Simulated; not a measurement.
# GeCdAg, a composed functional: a self-consistent calculation at fixed positions

Program: an electronic-structure code (development build), plane waves with its own PAW datasets. The cell is a known structure type with other elements put in, at an estimated volume, with no exact symmetry. It was generated, and needn't be a real material.

## Input

Lengths are in Å, energies in eV and positions fractional. Keys for the starting density, mixing and convergence are left out.

```yaml
crystal:
  lattice:
    - [0.01657154, 2.94309528, 2.93667111]
    - [2.96052548, -0.00359518, 2.95683783]
    - [2.94968101, 2.95241652, 0.0072503]
  atoms:
    - { symbol: Ge, position: [0.006489, 0.964316, 0.009574] }
    - { symbol: Cd, position: [0.484854, 0.493323, 0.508014] }
    - { symbol: Ag, position: [0.258456, 0.254889, 0.252288] }
kpoints:
  mp_grid: { grid: [3, 3, 3], shift: [0, 0, 0] }
magnetization:
  spin_polarized: false
scf:
  occupations: { method: fermi_dirac }
hamiltonian:
  pseudopotentials: { kind: paw }
  xc: { exchange: pbe, correlation: pbe, exx: { coeff: 0.162 } }
basis:
  ecutwfc: 420
```

## Result

The hybrid ran on the mesh above. Its free energy and density were then corrected to a 5×5×5 mesh, by adding the change that a PBE run showed between the two meshes.

- Free energy: -20142.4588 eV per cell, -6714.1529 eV per atom (its zero depends on the PAW datasets)
- Valence electrons: 53
- k-points at the start of the run: 14
- Spin: not polarised

Electrons near each atom are the smooth valence density's integral over a sphere (radii in Å: Ge 1.40, Cd 1.40, Ag 1.40). The spheres may overlap, only waves up to 11 Å⁻¹ are summed, and the values aren't ionic charges.

| Atom | Electrons |
|---|---|
| Ge 1 | 13.12 |
| Cd 2 | 19.12 |
| Ag 3 | 18.73 |

Long-wave Fourier components of the smooth valence density, as its integral over the cell times exp(-iG·r), in electrons:

| h k l | d, Å | Re | Im |
|---|---|---|---|
| 0 1 0 | 3.416 | -4.89 | -12.0 |
| 1 1 1 | 3.410 | -2.87 | 13.6 |
| 0 0 1 | 3.399 | -4.39 | -13.6 |
| 1 0 0 | 3.385 | -4.86 | -15.4 |
| 1 0 1 | 2.950 | 10.4 | 0.48 |
| 0 1 1 | 2.947 | 10.3 | 2.01 |
| 1 1 0 | 2.943 | 10.1 | 4.61 |
| 1 2 1 | 2.092 | 25.5 | 2.68 |
| 0 1 -1 | 2.088 | 25.7 | 2.86 |
| 1 1 2 | 2.087 | 25.9 | -0.16 |
| 1 -1 0 | 2.083 | 25.7 | -1.64 |
| 2 1 1 | 2.079 | 25.6 | 1.05 |
| 1 0 -1 | 2.073 | 25.7 | 1.21 |
| 1 2 2 | 1.782 | -2.54 | -5.61 |

This state isn't known to be the ground state.
